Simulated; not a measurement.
# C3PH5, PBE: a self-consistent calculation at fixed positions

Program: an electronic-structure code (development build), plane waves with its own PAW datasets. The system is an isolated atom, molecule or cluster in a periodic box.

## Input

Lengths are in Å, energies in eV and positions fractional. Keys for the starting density, mixing and convergence are left out.

```yaml
crystal:
  lattice:
    - [14.39555, 0.0, 0.0]
    - [0.0, 14.366272, 0.0]
    - [0.0, 0.0, 13.729338]
  atoms:
    - { symbol: C, position: [0.474606034, 0.464355018, 0.4647862] }
    - { symbol: C, position: [0.520384439, 0.52471678, 0.507160968] }
    - { symbol: P, position: [0.406707654, 0.380442654, 0.39915225] }
    - { symbol: C, position: [0.584135097, 0.584908875, 0.552412851] }
    - { symbol: H, position: [0.345144285, 0.440582721, 0.361892293] }
    - { symbol: H, position: [0.353275531, 0.34584767, 0.475958545] }
    - { symbol: H, position: [0.654855715, 0.576003547, 0.545093307] }
    - { symbol: H, position: [0.556823689, 0.65415233, 0.539247478] }
    - { symbol: H, position: [0.557979778, 0.581201695, 0.638107707] }
kpoints:
  mp_grid: { grid: [1, 1, 1], shift: [0.0, 0.0, 0.0] }
magnetization:
  spin_polarized: false
scf:
  occupations: { method: fermi_dirac, width: 0.0153 }
  lower_state_search: "off"
hamiltonian:
  pseudopotentials: { kind: paw }
  xc: pbe
basis:
  ecutwfc: 420
```

## Result

- Free energy: -1585.5925 eV per cell, -176.1769 eV per atom (its zero depends on the PAW datasets)
- Energy extrapolated to zero smearing: -1585.5925 eV per cell
- Valence electrons: 22
- k-points at the start of the run: 1
- Spin: not polarised

Electrons near each atom are the smooth valence density's integral over a sphere (radii in Å: C 1.06, P 1.39, H 0.66). The spheres may overlap, only waves up to 11 Å⁻¹ are summed, and the values aren't ionic charges.

| Atom | Electrons |
|---|---|
| C 1 | 4.40 |
| C 2 | 4.61 |
| P 3 | 5.26 |
| C 4 | 4.71 |
| H 5 | 0.80 |
| H 6 | 0.76 |
| H 7 | 0.94 |
| H 8 | 0.87 |
| H 9 | 0.71 |

Long-wave Fourier components of the smooth valence density, as its integral over the cell times exp(-iG·r), in electrons:

| h k l | d, Å | Re | Im |
|---|---|---|---|
| 1 0 0 | 14.396 | -18.7 | -0.90 |
| 0 1 0 | 14.366 | -18.3 | -1.05 |
| 0 0 1 | 13.729 | -19.3 | -1.94 |
| 1 1 0 | 10.169 | 11.1 | 0.81 |
| 1 -1 0 | 10.169 | 20.2 | -0.21 |
| 1 0 1 | 9.935 | 13.0 | 1.67 |
| 1 0 -1 | 9.935 | 20.0 | -1.06 |
| 0 1 1 | 9.926 | 12.4 | 1.80 |
| 0 1 -1 | 9.926 | 19.9 | -0.86 |
| 1 1 1 | 8.171 | -4.41 | -0.19 |
| 1 1 -1 | 8.171 | -15.8 | 0.24 |
| 1 -1 1 | 8.171 | -18.1 | -1.40 |
| 1 -1 -1 | 8.171 | -17.6 | 1.84 |
| 2 0 0 | 7.198 | 11.0 | 0.59 |

This state isn't known to be the ground state.
